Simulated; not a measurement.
# Pd2Zr, PBE: a self-consistent calculation at fixed positions

Program: an electronic-structure code (development build), plane waves with its own PAW datasets. The cell is a known structure type with other elements put in, at an estimated volume. It was generated, and needn't be a real material.

## Input

Lengths are in Å, energies in eV and positions fractional. Keys for the starting density, mixing and convergence are left out.

```yaml
crystal:
  lattice:
    - [0.0, 3.874963, 0.0]
    - [3.874963, 0.0, 0.0]
    - [1.937482, 1.937482, -4.711756]
  atoms:
    - { symbol: Pd, position: [0.75, 0.25, 0.5] }
    - { symbol: Pd, position: [0.25, 0.75, 0.5] }
    - { symbol: Zr, position: [0.0, 0.0, 0.0] }
kpoints:
  mp_grid: { grid: [5, 5, 4], shift: [0.0, 0.0, 0.0] }
magnetization:
  spin_polarized: false
scf:
  occupations: { method: methfessel_paxton, width: 0.0113 }
  lower_state_search: "off"
hamiltonian:
  pseudopotentials: { kind: paw }
  xc: pbe
basis:
  ecutwfc: 420
```

## Result

- Free energy: -18129.8097 eV per cell, -6043.2699 eV per atom (its zero depends on the PAW datasets)
- Energy extrapolated to zero smearing: -18129.8096 eV per cell
- Valence electrons: 48
- k-points at the start of the run: 33
- Spin: not polarised

Electrons near each atom are the smooth valence density's integral over a sphere (radii in Å: Pd 1.40, Zr 1.40). The spheres may overlap, only waves up to 11 Å⁻¹ are summed, and the values aren't ionic charges.

| Atom | Electrons |
|---|---|
| Pd 1 | 17.20 |
| Pd 2 | 17.20 |
| Zr 3 | 9.66 |

Long-wave Fourier components of the smooth valence density, as its integral over the cell times exp(-iG·r), in electrons:

| h k l | d, Å | Re | Im |
|---|---|---|---|
| 0 0 1 | 4.712 | -21.4 | 0.00 |
| 0 1 0 | 3.584 | 6.91 | 0.00 |
| 1 0 1 | 3.584 | 6.91 | 0.00 |
| 0 1 1 | 3.584 | 6.91 | 0.00 |
| 1 0 0 | 3.584 | 6.91 | 0.00 |
| 1 1 1 | 2.740 | -16.2 | 0.00 |
| 1 -1 0 | 2.740 | -16.2 | 0.00 |
| 0 1 2 | 2.440 | 4.38 | 0.00 |
| 0 1 -1 | 2.440 | 4.38 | 0.00 |
| 1 0 2 | 2.440 | 4.38 | 0.00 |
| 1 0 -1 | 2.440 | 4.38 | 0.00 |
| 1 -1 1 | 2.369 | 22.8 | 0.00 |
| 1 1 0 | 2.369 | 22.8 | 0.00 |
| 1 1 2 | 2.369 | 22.8 | 0.00 |

This state isn't known to be the ground state.
